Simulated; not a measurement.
# In, r2SCAN: a self-consistent calculation at fixed positions

Program: an electronic-structure code (development build), plane waves with its own PAW datasets. The system is an isolated atom, molecule or cluster in a periodic box.

## Input

Lengths are in Å, energies in eV and positions fractional. Keys for the starting density, mixing and convergence are left out.

```yaml
crystal:
  lattice:
    - [9.304111, 0.0, 0.0]
    - [0.0, 10.429731, 0.0]
    - [0.0, 0.0, 11.330262]
  atoms:
    - { symbol: In, position: [0.122914, 0.892657, 0.279443] }
kpoints:
  mp_grid: { grid: [1, 1, 1], shift: [0.0, 0.0, 0.0] }
magnetization:
  spin_polarized: false
scf:
  occupations: { method: fermi_dirac, width: 0.1411 }
  lower_state_search: "off"
hamiltonian:
  pseudopotentials: { kind: paw }
  xc: r2scan
basis:
  ecutwfc: 500
```

## Result

- Free energy: -5609.2953 eV per cell, -5609.2953 eV per atom (its zero depends on the PAW datasets)
- Energy extrapolated to zero smearing: -5609.1050 eV per cell
- Valence electrons: 13
- k-points at the start of the run: 1
- Spin: not polarised

Electrons near each atom are the smooth valence density's integral over a sphere (radii in Å: In 1.40). The spheres may overlap, only waves up to 11 Å⁻¹ are summed, and the values aren't ionic charges.

| Atom | Electrons |
|---|---|
| In 1 | 11.23 |

Long-wave Fourier components of the smooth valence density, as its integral over the cell times exp(-iG·r), in electrons:

| h k l | d, Å | Re | Im |
|---|---|---|---|
| 0 0 1 | 11.330 | -2.27 | -12.1 |
| 0 1 0 | 10.430 | 9.56 | 7.64 |
| 1 0 0 | 9.304 | 8.65 | -8.43 |
| 0 1 1 | 7.674 | 5.48 | -10.3 |
| 0 1 -1 | 7.674 | -8.84 | 7.62 |
| 1 0 1 | 7.190 | -9.42 | -6.64 |
| 1 0 -1 | 7.190 | 6.38 | 9.59 |
| 1 1 0 | 6.943 | 11.4 | -1.12 |
| 1 -1 0 | 6.943 | 1.41 | -11.3 |
| 1 1 1 | 5.920 | -3.05 | -10.5 |
| 1 1 -1 | 5.920 | -0.95 | 10.9 |
| 1 -1 1 | 5.920 | -10.9 | 0.67 |
| 1 -1 -1 | 5.920 | 10.4 | 3.33 |
| 0 0 2 | 5.665 | -10.0 | 3.89 |

This state isn't known to be the ground state.
